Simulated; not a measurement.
# Au3In3Yb3, PBE: a self-consistent calculation at fixed positions

Program: an electronic-structure code (development build), plane waves with its own PAW datasets. The cell matches entry 1510199 of the Crystallography Open Database, at 0.992 times its volume per atom.

## Input

Lengths are in Å, energies in eV and positions fractional. Keys for the starting density, mixing and convergence are left out.

```yaml
crystal:
  lattice:
    - [7.68729832, 0.0, 0.0]
    - [-3.84364916, 6.65739183, 0.0]
    - [0.0, 0.0, 4.01618453]
  atoms:
    - { symbol: Au, position: [0.3333, 0.6667, 0.0] }
    - { symbol: Au, position: [0.6667, 0.3333, 0.0] }
    - { symbol: Au, position: [0.0, 0.0, 0.5] }
    - { symbol: In, position: [0.245, 0.0, 0.0] }
    - { symbol: In, position: [0.755, 0.755, 0.0] }
    - { symbol: In, position: [0.0, 0.245, 0.0] }
    - { symbol: Yb, position: [0.585, 0.0, 0.5] }
    - { symbol: Yb, position: [0.415, 0.415, 0.5] }
    - { symbol: Yb, position: [0.0, 0.585, 0.5] }
kpoints:
  mp_grid: { grid: [3, 3, 5], shift: [0.0, 0.0, 0.0] }
magnetization:
  spin_polarized: true
scf:
  occupations: { method: gaussian, width: 0.2452 }
hamiltonian:
  pseudopotentials: { kind: paw }
  xc: pbe
basis:
  ecutwfc: 420
```

## Result

- Free energy: -97632.7555 eV per cell, -10848.0839 eV per atom (its zero depends on the PAW datasets)
- Energy extrapolated to zero smearing: -97632.5856 eV per cell
- Valence electrons: 168
- k-points at the start of the run: 12
- Spin: collinear, with every site's spin moment under 0.01 μB

Electrons near each atom are the smooth valence density's integral over a sphere (radii in Å: Au 1.40, In 1.40, Yb 1.40). The spheres may overlap, only waves up to 11 Å⁻¹ are summed, and the values aren't ionic charges.

| Atom | Electrons |
|---|---|
| Au 1 | 17.92 |
| Au 2 | 17.92 |
| Au 3 | 18.05 |
| In 4 | 11.56 |
| In 5 | 11.56 |
| In 6 | 11.56 |
| Yb 7 | 22.03 |
| Yb 8 | 22.03 |
| Yb 9 | 22.03 |

Long-wave Fourier components of the smooth valence density, as its integral over the cell times exp(-iG·r), in electrons:

| h k l | d, Å | Re | Im |
|---|---|---|---|
| 1 -1 0 | 6.657 | -3.63 | 0.00 |
| 0 1 0 | 6.657 | -3.61 | 0.00 |
| 1 0 0 | 6.657 | -3.61 | 0.00 |
| 0 0 1 | 4.016 | -14.4 | 0.00 |
| 1 -2 0 | 3.844 | 10.5 | 17.6 |
| 2 -1 0 | 3.844 | 10.5 | -17.6 |
| 1 1 0 | 3.844 | 10.5 | 17.6 |
| 1 -1 1 | 3.439 | -4.43 | 0.00 |
| 1 -1 -1 | 3.439 | -4.43 | 0.00 |
| 0 1 1 | 3.439 | -4.42 | 0.00 |
| 0 1 -1 | 3.439 | -4.42 | 0.00 |
| 1 0 1 | 3.439 | -4.42 | 0.00 |
| 1 0 -1 | 3.439 | -4.42 | 0.00 |
| 2 -2 0 | 3.329 | 25.9 | 0.00 |

This state isn't known to be the ground state.
